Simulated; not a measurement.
# Co2TbB2, PBE: a self-consistent calculation at fixed positions

Program: an electronic-structure code (development build), plane waves with its own PAW datasets. The cell is strained, with displaced atoms. It was generated, and needn't be a real material.

## Input

Lengths are in Å, energies in eV and positions fractional. Keys for the starting density, mixing and convergence are left out.

```yaml
crystal:
  lattice:
    - [-0.015023, 3.531691, -0.00381]
    - [3.514894, -0.015023, 0.022855]
    - [1.719675, 1.763379, -4.71708]
  atoms:
    - { symbol: Co, position: [0.721854, 0.229201, 0.492655] }
    - { symbol: Co, position: [0.248902, 0.77263, 0.488739] }
    - { symbol: Tb, position: [0.011191, 0.977958, 0.976478] }
    - { symbol: B, position: [0.396752, 0.376436, 0.262438] }
    - { symbol: B, position: [0.671856, 0.60051, 0.71722] }
kpoints:
  mp_grid: { grid: [5, 5, 4], shift: [0.5, 0.0, 0.0] }
magnetization:
  spin_polarized: false
scf:
  occupations: { method: fermi_dirac }
  lower_state_search: "off"
hamiltonian:
  pseudopotentials: { kind: paw }
  xc: pbe
basis:
  ecutwfc: 420
```

## Result

- Free energy: -20504.7753 eV per cell, -4100.9551 eV per atom (its zero depends on the PAW datasets)
- Energy extrapolated to zero smearing: -20504.3632 eV per cell
- Valence electrons: 59
- k-points at the start of the run: 51
- Spin: not polarised

Electrons near each atom are the smooth valence density's integral over a sphere (radii in Å: Co 1.39, Tb 1.40, B 1.15). The spheres may overlap, only waves up to 11 Å⁻¹ are summed, and the values aren't ionic charges.

| Atom | Electrons |
|---|---|
| Co 1 | 17.48 |
| Co 2 | 17.45 |
| Tb 3 | 16.97 |
| B 4 | 2.96 |
| B 5 | 2.93 |

Long-wave Fourier components of the smooth valence density, as its integral over the cell times exp(-iG·r), in electrons:

| h k l | d, Å | Re | Im |
|---|---|---|---|
| 0 0 1 | 4.726 | -15.5 | 0.46 |
| 1 0 1 | 3.311 | 12.3 | 1.60 |
| 0 1 0 | 3.308 | 13.6 | 1.54 |
| 1 0 0 | 3.306 | 8.21 | -0.62 |
| 0 1 1 | 3.280 | 7.02 | 3.13 |
| 1 -1 0 | 2.502 | -11.0 | -4.89 |
| 1 1 1 | 2.481 | -10.3 | -1.26 |
| 0 0 2 | 2.363 | 28.8 | 5.03 |
| 0 1 -1 | 2.361 | 7.40 | 0.14 |
| 1 0 2 | 2.353 | 9.18 | 1.66 |
| 1 0 -1 | 2.349 | 12.5 | -2.34 |
| 0 1 2 | 2.331 | 12.2 | 4.44 |
| 1 -1 1 | 2.221 | 29.2 | 2.72 |
| 1 1 0 | 2.203 | 28.7 | 2.34 |

This state isn't known to be the ground state.
